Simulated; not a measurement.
# Ni2V4Se8, PBE: a self-consistent calculation at fixed positions

Program: an electronic-structure code (development build), plane waves with its own PAW datasets. The cell is a slab in vacuum. It was generated, and needn't be a real material.

## Input

Lengths are in Å, energies in eV and positions fractional. Keys for the starting density, mixing and convergence are left out.

```yaml
crystal:
  lattice:
    - [6.824758, 0.0, 0.0]
    - [2.80557, 5.481793, 0.0]
    - [0.0, 0.0, 16.517182]
  atoms:
    - { symbol: Ni, position: [0.054962, 0.967116, 0.095978] }
    - { symbol: Ni, position: [0.188643, 0.837908, 0.298762] }
    - { symbol: V, position: [0.581498, 0.233209, 0.149439] }
    - { symbol: V, position: [0.698894, 0.139286, 0.344869] }
    - { symbol: V, position: [0.553131, 0.660212, 0.056598] }
    - { symbol: V, position: [0.666821, 0.604633, 0.241488] }
    - { symbol: Se, position: [0.375661, 0.962976, 0.169131] }
    - { symbol: Se, position: [0.491374, 0.852853, 0.365231] }
    - { symbol: Se, position: [0.739098, 0.980601, 0.024035] }
    - { symbol: Se, position: [0.847057, 0.876732, 0.230199] }
    - { symbol: Se, position: [0.282764, 0.503059, 0.073144] }
    - { symbol: Se, position: [0.402746, 0.430517, 0.273497] }
    - { symbol: Se, position: [0.84817, 0.371974, 0.129123] }
    - { symbol: Se, position: [0.97515, 0.296106, 0.319707] }
kpoints:
  mp_grid: { grid: [3, 4, 1], shift: [0.5, 0.0, 0.0] }
magnetization:
  spin_polarized: false
scf:
  occupations: { method: fermi_dirac }
  lower_state_search: "off"
hamiltonian:
  pseudopotentials: { kind: paw }
  xc: pbe
basis:
  ecutwfc: 420
```

## Result

- Free energy: -67084.7493 eV per cell, -4791.7678 eV per atom (its zero depends on the PAW datasets)
- Energy extrapolated to zero smearing: -67084.5123 eV per cell
- Valence electrons: 216
- k-points at the start of the run: 7
- Spin: not polarised

Electrons near each atom are the smooth valence density's integral over a sphere (radii in Å: Ni 1.38, V 1.40, Se 1.40). The spheres may overlap, only waves up to 11 Å⁻¹ are summed, and the values aren't ionic charges.

| Atom | Electrons |
|---|---|
| Ni 1 | 17.56 |
| Ni 2 | 17.61 |
| V 3 | 12.57 |
| V 4 | 12.10 |
| V 5 | 12.06 |
| V 6 | 12.48 |
| Se 7 | 15.11 |
| Se 8 | 15.01 |
| Se 9 | 14.96 |
| Se 10 | 15.19 |
| Se 11 | 15.10 |
| Se 12 | 15.30 |
| Se 13 | 15.42 |
| Se 14 | 15.03 |

Long-wave Fourier components of the smooth valence density, as its integral over the cell times exp(-iG·r), in electrons:

| h k l | d, Å | Re | Im |
|---|---|---|---|
| 0 0 1 | 16.517 | 53.1 | -157 |
| 0 0 2 | 8.259 | -44.7 | -32.8 |
| 1 0 0 | 6.075 | -17.5 | 15.7 |
| 1 0 1 | 5.702 | 7.36 | 19.3 |
| 1 0 -1 | 5.702 | -6.77 | -2.88 |
| 0 0 3 | 5.506 | 29.7 | -17.7 |
| 1 1 0 | 5.504 | 34.2 | -4.93 |
| 0 1 0 | 5.482 | 23.7 | 10.6 |
| 1 1 1 | 5.222 | 2.63 | -12.1 |
| 1 1 -1 | 5.222 | 23.6 | 39.0 |
| 0 1 1 | 5.203 | 7.05 | -11.2 |
| 0 1 -1 | 5.203 | -3.46 | 16.5 |
| 1 0 2 | 4.894 | 3.58 | -0.15 |
| 1 0 -2 | 4.894 | -2.35 | 5.87 |

This state isn't known to be the ground state.
